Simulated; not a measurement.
# Ti3Ag, r2SCAN: a self-consistent calculation at fixed positions

Program: an electronic-structure code (development build), plane waves with its own PAW datasets. The cell is a known structure type with other elements put in, at an estimated volume. It was generated, and needn't be a real material.

## Input

Lengths are in Å, energies in eV and positions fractional. Keys for the starting density, mixing and convergence are left out.

```yaml
crystal:
  lattice:
    - [4.33427592, 0.0, 0.0]
    - [0.0, 4.33427592, 0.0]
    - [0.0, 0.0, 3.74636557]
  atoms:
    - { symbol: Ti, position: [0.5, 0.5, 0.0] }
    - { symbol: Ag, position: [0.0, 0.0, 0.0] }
    - { symbol: Ti, position: [0.0, 0.5, 0.5] }
    - { symbol: Ti, position: [0.5, 0.0, 0.5] }
kpoints:
  mp_grid: { grid: [4, 4, 5], shift: [0.0, 0.0, 0.0] }
magnetization:
  spin_polarized: false
scf:
  occupations: { method: fermi_dirac }
  lower_state_search: "off"
hamiltonian:
  pseudopotentials: { kind: paw }
  xc: r2scan
basis:
  ecutwfc: 500
```

## Result

- Free energy: -15116.5472 eV per cell, -3779.1368 eV per atom (its zero depends on the PAW datasets)
- Energy extrapolated to zero smearing: -15116.4261 eV per cell
- Valence electrons: 55
- k-points at the start of the run: 18
- Spin: not polarised

Electrons near each atom are the smooth valence density's integral over a sphere (radii in Å: Ti 1.40, Ag 1.40). The spheres may overlap, only waves up to 11 Å⁻¹ are summed, and the values aren't ionic charges.

| Atom | Electrons |
|---|---|
| Ti 1 | 10.85 |
| Ag 2 | 18.30 |
| Ti 3 | 10.78 |
| Ti 4 | 10.78 |

Long-wave Fourier components of the smooth valence density, as its integral over the cell times exp(-iG·r), in electrons:

| h k l | d, Å | Re | Im |
|---|---|---|---|
| 0 1 0 | 4.334 | 6.21 | 0.00 |
| 1 0 0 | 4.334 | 6.21 | 0.00 |
| 0 0 1 | 3.746 | 5.96 | 0.00 |
| 1 1 0 | 3.065 | 5.53 | 0.00 |
| 1 -1 0 | 3.065 | 5.53 | 0.00 |
| 0 1 1 | 2.834 | 5.23 | 0.00 |
| 0 1 -1 | 2.834 | 5.23 | 0.00 |
| 1 0 1 | 2.834 | 5.23 | 0.00 |
| 1 0 -1 | 2.834 | 5.23 | 0.00 |
| 1 1 1 | 2.372 | 27.6 | 0.00 |
| 1 1 -1 | 2.372 | 27.6 | 0.00 |
| 1 -1 1 | 2.372 | 27.6 | 0.00 |
| 1 -1 -1 | 2.372 | 27.6 | 0.00 |
| 0 2 0 | 2.167 | 25.1 | 0.00 |

This state isn't known to be the ground state.
